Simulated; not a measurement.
# Zn4Sr4Sn4, PBE: a self-consistent calculation at fixed positions

Program: an electronic-structure code (development build), plane waves with its own PAW datasets. The cell is a known structure type with other elements put in, at an estimated volume. It was generated, and needn't be a real material.

## Input

Lengths are in Å, energies in eV and positions fractional. Keys for the starting density, mixing and convergence are left out.

```yaml
crystal:
  lattice:
    - [8.063236, 0.0, 0.0]
    - [0.0, 4.780494, 0.0]
    - [0.0, 0.0, 8.965991]
  atoms:
    - { symbol: Zn, position: [0.648, 0.25, 0.061] }
    - { symbol: Zn, position: [0.852, 0.75, 0.561] }
    - { symbol: Zn, position: [0.148, 0.25, 0.439] }
    - { symbol: Zn, position: [0.352, 0.75, 0.939] }
    - { symbol: Sr, position: [0.518, 0.25, 0.683] }
    - { symbol: Sr, position: [0.982, 0.75, 0.183] }
    - { symbol: Sr, position: [0.018, 0.25, 0.817] }
    - { symbol: Sr, position: [0.482, 0.75, 0.317] }
    - { symbol: Sn, position: [0.268, 0.25, 0.114] }
    - { symbol: Sn, position: [0.232, 0.75, 0.614] }
    - { symbol: Sn, position: [0.768, 0.25, 0.386] }
    - { symbol: Sn, position: [0.732, 0.75, 0.886] }
kpoints:
  mp_grid: { grid: [3, 4, 2], shift: [0.5, 0.0, 0.5] }
magnetization:
  spin_polarized: false
scf:
  occupations: { method: fermi_dirac }
  lower_state_search: "off"
hamiltonian:
  pseudopotentials: { kind: paw }
  xc: pbe
basis:
  ecutwfc: 420
```

## Result

- Free energy: -51555.0453 eV per cell, -4296.2538 eV per atom (its zero depends on the PAW datasets)
- Energy extrapolated to zero smearing: -51554.9666 eV per cell
- Valence electrons: 144
- k-points at the start of the run: 6
- Spin: not polarised

Electrons near each atom are the smooth valence density's integral over a sphere (radii in Å: Zn 1.40, Sr 1.40, Sn 1.40). The spheres may overlap, only waves up to 11 Å⁻¹ are summed, and the values aren't ionic charges.

| Atom | Electrons |
|---|---|
| Zn 1 | 11.00 |
| Zn 2 | 11.00 |
| Zn 3 | 11.00 |
| Zn 4 | 11.00 |
| Sr 5 | 8.03 |
| Sr 6 | 8.03 |
| Sr 7 | 8.03 |
| Sr 8 | 8.03 |
| Sn 9 | 12.27 |
| Sn 10 | 12.27 |
| Sn 11 | 12.27 |
| Sn 12 | 12.27 |

Long-wave Fourier components of the smooth valence density, as the integral over the cell of the density times exp(-iG·r), in electrons:

| h k l | d, Å | Re | Im |
|---|---|---|---|
| 1 0 1 | 5.995 | -15.3 | 0.00 |
| 1 0 -1 | 5.995 | -15.3 | 0.00 |
| 0 0 2 | 4.483 | 17.2 | 0.00 |
| 0 1 1 | 4.218 | -19.0 | 0.00 |
| 0 1 -1 | 4.218 | 19.0 | 0.00 |
| 2 0 0 | 4.032 | -26.6 | 0.00 |
| 1 0 2 | 3.918 | -16.1 | 0.00 |
| 1 0 -2 | 3.918 | 16.1 | 0.00 |
| 1 1 1 | 3.738 | -2.17 | 0.00 |
| 1 1 -1 | 3.738 | -2.17 | 0.00 |
| 1 -1 1 | 3.738 | 2.17 | 0.00 |
| 1 -1 -1 | 3.738 | 2.17 | 0.00 |
| 2 0 1 | 3.677 | -2.99 | 0.00 |
| 2 0 -1 | 3.677 | 2.99 | 0.00 |

This state isn't known to be the ground state.
